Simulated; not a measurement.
# Pr2Cs2Cd2Se6, r2SCAN: a self-consistent calculation at fixed positions

Program: an electronic-structure code (development build), plane waves with its own PAW datasets. The cell is strained, with displaced atoms. It was generated, and needn't be a real material.

## Input

Lengths are in Å, energies in eV and positions fractional. Keys for the starting density, mixing and convergence are left out.

```yaml
crystal:
  lattice:
    - [4.320811, -2.7e-05, 0.000908]
    - [2.160454, -7.808336, 0.001342]
    - [-0.002365, 0.00128, -11.263257]
  atoms:
    - { symbol: Pr, position: [0.004829, 0.030004, 0.003452] }
    - { symbol: Pr, position: [0.003018, 0.996878, 0.499941] }
    - { symbol: Cs, position: [0.769313, 0.513093, 0.752075] }
    - { symbol: Cs, position: [0.283378, 0.464004, 0.253351] }
    - { symbol: Cd, position: [0.416731, 0.066902, 0.73859] }
    - { symbol: Cd, position: [0.550582, 0.884224, 0.250758] }
    - { symbol: Se, position: [0.095294, 0.866361, 0.726052] }
    - { symbol: Se, position: [0.970672, 0.134829, 0.245741] }
    - { symbol: Se, position: [0.466269, 0.225716, 0.937498] }
    - { symbol: Se, position: [0.654798, 0.765937, 0.436798] }
    - { symbol: Se, position: [0.671917, 0.740142, 0.027644] }
    - { symbol: Se, position: [0.397564, 0.206906, 0.556615] }
kpoints:
  mp_grid: { grid: [4, 3, 2], shift: [0.5, 0.0, 0.5] }
magnetization:
  spin_polarized: false
scf:
  occupations: { method: fermi_dirac }
  lower_state_search: standard
hamiltonian:
  pseudopotentials: { kind: paw }
  xc: r2scan
basis:
  ecutwfc: 500
```

## Result

- Free energy: -74688.3768 eV per cell, -6224.0314 eV per atom (its zero depends on the PAW datasets)
- Valence electrons: 180
- Spin: not polarised

Electrons near each atom are the smooth valence density's integral over a sphere (radii in Å: Pr 1.40, Cs 1.40, Cd 1.40, Se 1.40). The spheres may overlap, only waves up to 11 Å⁻¹ are summed, and the values aren't ionic charges.

| Atom | Electrons |
|---|---|
| Pr 1 | 10.45 |
| Pr 2 | 10.49 |
| Cs 3 | 6.69 |
| Cs 4 | 6.68 |
| Cd 5 | 19.00 |
| Cd 6 | 18.84 |
| Se 7 | 15.23 |
| Se 8 | 15.12 |
| Se 9 | 15.25 |
| Se 10 | 15.29 |
| Se 11 | 14.97 |
| Se 12 | 15.33 |

Long-wave Fourier components of the smooth valence density, as its integral over the cell times exp(-iG·r), in electrons:

| h k l | d, Å | Re | Im |
|---|---|---|---|
| 0 0 1 | 11.263 | -2.66 | 2.16 |
| 0 1 0 | 7.808 | 65.3 | 2.48 |
| 0 1 -1 | 6.418 | -20.6 | -7.05 |
| 0 1 1 | 6.416 | 7.59 | 1.68 |
| 0 0 2 | 5.632 | -11.3 | -1.27 |
| 0 1 -2 | 4.568 | -10.1 | 3.95 |
| 0 1 2 | 4.567 | -15.5 | -7.21 |
| 1 1 0 | 4.164 | -30.3 | -7.41 |
| 1 0 0 | 4.164 | -26.5 | 3.43 |
| 1 1 -1 | 3.906 | 21.4 | -0.58 |
| 1 0 -1 | 3.906 | -24.1 | 11.7 |
| 1 0 1 | 3.905 | 21.2 | 3.84 |
| 1 1 1 | 3.905 | -12.9 | 1.45 |
| 0 2 0 | 3.904 | -15.5 | -6.82 |

This state isn't known to be the ground state.
